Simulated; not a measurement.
# Au2Br, Hartree-Fock: a self-consistent calculation at fixed positions

Program: an electronic-structure code (development build), plane waves with its own PAW datasets. The cell is a known structure type with other elements put in, then strained and with its atoms displaced. It was generated, and needn't be a real material.

## Input

Lengths are in Å, energies in eV and positions fractional. Keys for the starting density, mixing and convergence are left out.

```yaml
crystal:
  lattice:
    - [0.044262, 4.439312, 0.042662]
    - [4.270466, 0.044262, -0.036416]
    - [2.19979, 2.192085, -5.030939]
  atoms:
    - { symbol: Au, position: [0.702944, 0.247122, 0.5081] }
    - { symbol: Au, position: [0.272048, 0.762384, 0.518203] }
    - { symbol: Br, position: [0.996581, 0.059633, 0.93396] }
kpoints:
  mp_grid: { grid: [3, 3, 2], shift: [0, 0, 0] }
magnetization:
  spin_polarized: false
scf:
  occupations: { method: fermi_dirac }
hamiltonian:
  pseudopotentials: { kind: paw }
  xc: hf
basis:
  ecutwfc: 420
```

## Result

The hybrid ran on the mesh above. Its free energy and density were then corrected to a 5×5×4 mesh, by adding the change that a PBE run showed between the two meshes.

- Free energy: -28778.7182 eV per cell, -9592.9061 eV per atom (its zero depends on the PAW datasets)
- Valence electrons: 45
- k-points at the start of the run: 10
- Spin: not polarised

Electrons near each atom are the smooth valence density's integral over a sphere (radii in Å: Au 1.40, Br 1.40). The spheres may overlap, only waves up to 11 Å⁻¹ are summed, and the values aren't ionic charges.

| Atom | Electrons |
|---|---|
| Au 1 | 17.62 |
| Au 2 | 17.62 |
| Br 3 | 6.01 |

Long-wave Fourier components of the smooth valence density, as its integral over the cell times exp(-iG·r), in electrons:

| h k l | d, Å | Re | Im |
|---|---|---|---|
| 0 0 1 | 5.033 | -26.6 | 4.67 |
| 1 0 0 | 4.091 | -1.94 | -0.39 |
| 1 0 1 | 4.032 | 11.1 | 1.80 |
| 0 1 1 | 3.955 | 1.92 | 0.43 |
| 0 1 0 | 3.906 | 5.27 | -1.59 |
| 1 1 1 | 3.109 | -20.2 | 0.97 |
| 1 -1 0 | 3.046 | -20.8 | -1.43 |
| 1 0 -1 | 2.702 | 6.05 | -0.26 |
| 0 1 2 | 2.660 | 4.27 | 0.53 |
| 1 0 2 | 2.651 | -4.46 | 2.14 |
| 1 1 0 | 2.647 | 22.3 | 0.24 |
| 1 1 2 | 2.643 | 21.6 | -1.33 |
| 1 -1 -1 | 2.636 | 22.4 | 3.88 |
| 0 1 -1 | 2.616 | 1.09 | -1.50 |

This state isn't known to be the ground state.
